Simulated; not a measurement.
# Cu4AgTb, r2SCAN: a self-consistent calculation at fixed positions

Program: an electronic-structure code (development build), plane waves with its own PAW datasets. The cell is a crystal's, with a point defect. It was generated, and needn't be a real material.

## Input

Lengths are in Å, energies in eV and positions fractional. Keys for the starting density, mixing and convergence are left out.

```yaml
crystal:
  lattice:
    - [5.210329, -0.031665, 0.001688]
    - [-2.632587, 4.495305, 0.018875]
    - [0.001372, 0.018514, 4.231872]
  atoms:
    - { symbol: Cu, position: [0.485284, 0.965816, 0.495326] }
    - { symbol: Cu, position: [0.486522, 0.490579, 0.507113] }
    - { symbol: Ag, position: [0.980699, 0.501135, 0.492763] }
    - { symbol: Tb, position: [0.975873, 0.986145, 0.983804] }
    - { symbol: Cu, position: [0.325081, 0.662133, 0.992381] }
    - { symbol: Cu, position: [0.69321, 0.342233, 0.990269] }
kpoints:
  mp_grid: { grid: [4, 4, 4], shift: [0.5, 0.0, 0.0] }
magnetization:
  spin_polarized: false
scf:
  occupations: { method: cold, width: 0.0168 }
hamiltonian:
  pseudopotentials: { kind: paw }
  xc: r2scan
basis:
  ecutwfc: 500
```

## Result

- Free energy: -44080.6024 eV per cell, -7346.7671 eV per atom (its zero depends on the PAW datasets)
- Energy extrapolated to zero smearing: -44080.6024 eV per cell
- Valence electrons: 114
- k-points at the start of the run: 32
- Spin: not polarised

Electrons near each atom are the smooth valence density's integral over a sphere (radii in Å: Cu 1.40, Ag 1.40, Tb 1.40). The spheres may overlap, only waves up to 11 Å⁻¹ are summed, and the values aren't ionic charges.

| Atom | Electrons |
|---|---|
| Cu 1 | 18.64 |
| Cu 2 | 18.61 |
| Ag 3 | 18.43 |
| Tb 4 | 16.68 |
| Cu 5 | 18.67 |
| Cu 6 | 18.69 |

Long-wave Fourier components of the smooth valence density, as its integral over the cell times exp(-iG·r), in electrons:

| h k l | d, Å | Re | Im |
|---|---|---|---|
| 1 -1 0 | 4.528 | -19.5 | 2.24 |
| 1 0 0 | 4.480 | -16.8 | 1.94 |
| 0 1 0 | 4.479 | -19.4 | 4.23 |
| 0 0 1 | 4.232 | -1.01 | 2.82 |
| 1 -1 -1 | 3.098 | 8.04 | -1.02 |
| 0 1 1 | 3.090 | 9.29 | -1.30 |
| 1 -1 1 | 3.086 | 8.01 | 2.93 |
| 1 0 1 | 3.084 | 16.1 | 3.24 |
| 1 0 -1 | 3.069 | 16.7 | 3.76 |
| 0 1 -1 | 3.063 | 8.83 | -0.96 |
| 2 -1 0 | 2.605 | 25.8 | -5.19 |
| 1 -2 0 | 2.604 | 22.1 | 5.41 |
| 1 1 0 | 2.577 | 25.9 | -2.93 |
| 2 -2 0 | 2.264 | 33.4 | 2.07 |

This state isn't known to be the ground state.
